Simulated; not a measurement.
# As12Ge4, PBEsol: a self-consistent calculation at fixed positions

Program: an electronic-structure code (development build), plane waves with its own PAW datasets. The cell is a slab in vacuum. It was generated, and needn't be a real material.

## Input

Lengths are in Å, energies in eV and positions fractional. Keys for the starting density, mixing and convergence are left out.

```yaml
crystal:
  lattice:
    - [5.561859, 0.0, 0.0]
    - [-0.570452, 5.54272, 0.0]
    - [0.0, 0.0, 21.316669]
  atoms:
    - { symbol: As, position: [0.178967, 0.824885, 0.067993] }
    - { symbol: As, position: [0.059379, 0.939442, 0.322716] }
    - { symbol: As, position: [0.114339, 0.335712, 0.204838] }
    - { symbol: As, position: [0.018672, 0.446818, 0.465972] }
    - { symbol: As, position: [0.677026, 0.884667, 0.206468] }
    - { symbol: As, position: [0.563751, 0.982203, 0.469404] }
    - { symbol: As, position: [0.707102, 0.282997, 0.19443] }
    - { symbol: As, position: [0.608535, 0.378334, 0.44727] }
    - { symbol: As, position: [0.232434, 0.222628, 0.051066] }
    - { symbol: As, position: [0.132869, 0.3188, 0.314265] }
    - { symbol: As, position: [0.78364, 0.753311, 0.053317] }
    - { symbol: As, position: [0.668614, 0.866787, 0.311468] }
    - { symbol: Ge, position: [0.709832, 0.282123, 0.06593] }
    - { symbol: Ge, position: [0.619234, 0.390808, 0.325656] }
    - { symbol: Ge, position: [0.190935, 0.804397, 0.192293] }
    - { symbol: Ge, position: [0.077092, 0.920158, 0.451615] }
kpoints:
  mp_grid: { grid: [3, 3, 1], shift: [0.5, 0.0, 0.0] }
magnetization:
  spin_polarized: false
scf:
  occupations: { method: methfessel_paxton, width: 0.0958 }
  lower_state_search: "off"
hamiltonian:
  pseudopotentials: { kind: paw }
  xc: pbesol
basis:
  ecutwfc: 420
```

## Result

- Free energy: -74763.6470 eV per cell, -4672.7279 eV per atom (its zero depends on the PAW datasets)
- Energy extrapolated to zero smearing: -74763.6462 eV per cell
- Valence electrons: 236
- k-points at the start of the run: 5
- Spin: not polarised

Electrons near each atom are the smooth valence density's integral over a sphere (radii in Å: As 1.40, Ge 1.40). The spheres may overlap, only waves up to 11 Å⁻¹ are summed, and the values aren't ionic charges.

| Atom | Electrons |
|---|---|
| As 1 | 14.32 |
| As 2 | 14.54 |
| As 3 | 14.25 |
| As 4 | 13.93 |
| As 5 | 14.34 |
| As 6 | 13.96 |
| As 7 | 14.31 |
| As 8 | 14.25 |
| As 9 | 13.99 |
| As 10 | 14.37 |
| As 11 | 14.03 |
| As 12 | 14.39 |
| Ge 13 | 12.62 |
| Ge 14 | 12.71 |
| Ge 15 | 12.69 |
| Ge 16 | 12.60 |

Long-wave Fourier components of the smooth valence density, as its integral over the cell times exp(-iG·r), in electrons:

| h k l | d, Å | Re | Im |
|---|---|---|---|
| 0 0 1 | 21.317 | -8.20 | -145 |
| 0 0 2 | 10.658 | 7.85 | -1.03 |
| 0 0 3 | 7.106 | -6.65 | -39.5 |
| 0 1 0 | 5.543 | 18.4 | -15.0 |
| 1 0 0 | 5.533 | 18.9 | 15.5 |
| 0 1 1 | 5.364 | -6.96 | -5.28 |
| 0 1 -1 | 5.364 | 12.2 | 18.7 |
| 1 0 1 | 5.355 | 14.4 | -19.7 |
| 1 0 -1 | 5.355 | -6.53 | 5.45 |
| 0 0 4 | 5.329 | 36.4 | -9.04 |
| 0 1 2 | 4.918 | 4.12 | -1.80 |
| 0 1 -2 | 4.918 | -7.35 | 3.03 |
| 1 0 2 | 4.910 | -6.06 | -4.57 |
| 1 0 -2 | 4.910 | 3.65 | 0.27 |

This state isn't known to be the ground state.
